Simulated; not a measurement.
# Nd2V2O8, a composed functional: a self-consistent calculation at fixed positions

Program: an electronic-structure code (development build), plane waves with its own PAW datasets. The cell matches entry 1527827 of the Crystallography Open Database, at 1.028 times its volume per atom.

## Input

Lengths are in Å, energies in eV and positions fractional. Keys for the starting density, mixing and convergence are left out.

```yaml
crystal:
  lattice:
    - [-3.69865287, 3.69865287, 3.24452087]
    - [3.69865287, -3.69865287, 3.24452087]
    - [3.69865287, 3.69865287, -3.24452087]
  atoms:
    - { symbol: Nd, position: [0.0, 0.0, 0.0] }
    - { symbol: Nd, position: [0.75, 0.25, 0.5] }
    - { symbol: V, position: [0.5, 0.5, 0.0] }
    - { symbol: V, position: [0.25, 0.75, 0.5] }
    - { symbol: O, position: [0.54, 0.35, 0.19] }
    - { symbol: O, position: [0.1, 0.41, 0.31] }
    - { symbol: O, position: [0.16, 0.35, 0.81] }
    - { symbol: O, position: [0.1, 0.79, 0.69] }
    - { symbol: O, position: [0.21, 0.9, 0.31] }
    - { symbol: O, position: [0.65, 0.46, 0.81] }
    - { symbol: O, position: [0.59, 0.9, 0.69] }
    - { symbol: O, position: [0.65, 0.84, 0.19] }
kpoints:
  mp_grid: { grid: [4, 4, 4], shift: [0.5, 0.5, 0.5] }
magnetization:
  spin_polarized: false
scf:
  occupations: { method: cold, width: 0.0294 }
  lower_state_search: "off"
hamiltonian:
  pseudopotentials: { kind: paw }
  xc: { exchange: b88, correlation: pbe }
basis:
  ecutwfc: 420
```

## Result

- Free energy: -25111.7761 eV per cell, -2092.6480 eV per atom (its zero depends on the PAW datasets)
- Energy extrapolated to zero smearing: -25111.7732 eV per cell
- Valence electrons: 102
- k-points at the start of the run: 11
- Spin: not polarised

Electrons near each atom are the smooth valence density's integral over a sphere (radii in Å: Nd 1.40, V 1.40, O 0.95). The spheres may overlap, only waves up to 11 Å⁻¹ are summed, and the values aren't ionic charges.

| Atom | Electrons |
|---|---|
| Nd 1 | 11.42 |
| Nd 2 | 11.42 |
| V 3 | 14.87 |
| V 4 | 14.87 |
| O 5 | 5.71 |
| O 6 | 5.71 |
| O 7 | 5.71 |
| O 8 | 5.71 |
| O 9 | 5.71 |
| O 10 | 5.71 |
| O 11 | 5.71 |
| O 12 | 5.71 |

Long-wave Fourier components of the smooth valence density, as its integral over the cell times exp(-iG·r), in electrons:

| h k l | d, Å | Re | Im |
|---|---|---|---|
| 1 0 -1 | 4.878 | -3.76 | 3.76 |
| 0 1 0 | 4.878 | -3.76 | 3.76 |
| 0 1 -1 | 4.878 | -3.76 | -3.76 |
| 1 0 0 | 4.878 | -3.76 | -3.76 |
| 1 -1 -1 | 3.699 | 40.1 | 0.00 |
| 1 -1 1 | 3.699 | 40.1 | 0.00 |
| 0 1 1 | 2.947 | -7.68 | -7.68 |
| 0 1 -2 | 2.947 | -7.68 | 7.68 |
| 1 0 1 | 2.947 | -7.68 | 7.68 |
| 1 0 -2 | 2.947 | -7.68 | -7.68 |
| 1 -2 0 | 2.947 | -7.68 | 7.68 |
| 1 -2 1 | 2.947 | -7.68 | -7.68 |
| 2 -1 0 | 2.947 | -7.68 | 7.68 |
| 2 -1 -1 | 2.947 | -7.68 | -7.68 |

A later search on this cell and these settings reached a state 4.4 meV per atom lower, so the state above isn't the ground state.
